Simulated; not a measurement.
# FeTaSr2O6, r2SCAN +U: a self-consistent calculation at fixed positions

Program: an electronic-structure code (development build), plane waves with its own PAW datasets. The cell is a known structure type with other elements put in, at an estimated volume. It was generated, and needn't be a real material.

## Input

Lengths are in Å, energies in eV and positions fractional. Keys for the starting density, mixing and convergence are left out.

```yaml
crystal:
  lattice:
    - [0.0, 4.00356233, 4.00356233]
    - [4.00356233, 0.0, 4.00356233]
    - [4.00356233, 4.00356233, 0.0]
  atoms:
    - { symbol: Fe, position: [0.0, 0.0, 0.0], spin: 5.0 }
    - { symbol: Ta, position: [0.5, 0.5, 0.5] }
    - { symbol: Sr, position: [0.25, 0.25, 0.25] }
    - { symbol: Sr, position: [0.75, 0.75, 0.75] }
    - { symbol: O, position: [0.748528665, 0.251471335, 0.251471335] }
    - { symbol: O, position: [0.251471335, 0.748528665, 0.748528665] }
    - { symbol: O, position: [0.251471335, 0.748528665, 0.251471335] }
    - { symbol: O, position: [0.748528665, 0.251471335, 0.748528665] }
    - { symbol: O, position: [0.251471335, 0.251471335, 0.748528665] }
    - { symbol: O, position: [0.748528665, 0.748528665, 0.251471335] }
kpoints:
  mp_grid: { grid: [4, 4, 4], shift: [0.0, 0.0, 0.0] }
magnetization:
  spin_polarized: true
scf:
  occupations: { method: fermi_dirac, width: 0.0418 }
hamiltonian:
  pseudopotentials: { kind: paw }
  xc: r2scan
  hubbard:
    projectors: all-electron-ortho-atomic
    sites: [{ species: Fe, l: d, u_eff: 4.03 }]
basis:
  ecutwfc: 500
```

## Result

- Free energy: -24964.3007 eV per cell, -2496.4301 eV per atom (its zero depends on the PAW datasets)
- Energy extrapolated to zero smearing: -24964.3007 eV per cell
- Valence electrons: 85
- k-points at the start of the run: 8
- Spin: collinear
- Total spin moment of the cell: about 5.0 μB

Electrons near each atom are the smooth valence density's integral over a sphere (radii in Å: Fe 1.40, Ta 1.40, Sr 1.40, O 0.95). The spheres may overlap, only waves up to 11 Å⁻¹ are summed, and the values aren't ionic charges. The spin moments are the program's own, from other spheres that don't overlap.

| Atom | Electrons | Spin moment, μB |
|---|---|---|
| Fe 1 | 15.72 | 4.09 |
| Ta 2 | 11.89 | 0.03 |
| Sr 3 | 7.99 | 0.00 |
| Sr 4 | 7.99 | 0.00 |
| O 5 | 5.78 | 0.09 |
| O 6 | 5.78 | 0.09 |
| O 7 | 5.78 | 0.09 |
| O 8 | 5.78 | 0.09 |
| O 9 | 5.78 | 0.09 |
| O 10 | 5.78 | 0.09 |

Eigenvalues of the Hubbard occupation matrices (spin up; spin down):

- Fe 1 3d: 0.99 0.99 1.00 1.00 1.00; 0.08 0.08 0.08 0.23 0.23

Long-wave Fourier components of the smooth valence density, as the integral over the cell of the density times exp(-iG·r), in electrons:

| h k l | d, Å | Re | Im |
|---|---|---|---|
| 0 0 1 | 4.623 | 3.79 | 0.00 |
| 0 1 0 | 4.623 | 3.79 | 0.00 |
| 1 0 0 | 4.623 | 3.79 | 0.00 |
| 1 1 1 | 4.623 | 3.79 | 0.00 |
| 0 1 1 | 4.004 | 19.2 | 0.00 |
| 1 0 1 | 4.004 | 19.2 | 0.00 |
| 1 1 0 | 4.004 | 19.2 | 0.00 |
| 0 1 -1 | 2.831 | 16.5 | 0.00 |
| 1 0 -1 | 2.831 | 16.5 | 0.00 |
| 1 1 2 | 2.831 | 16.5 | 0.00 |
| 1 2 1 | 2.831 | 16.5 | 0.00 |
| 1 -1 0 | 2.831 | 16.5 | 0.00 |
| 2 1 1 | 2.831 | 16.5 | 0.00 |
| 1 1 -1 | 2.414 | 4.94 | 0.00 |

This state isn't known to be the ground state.
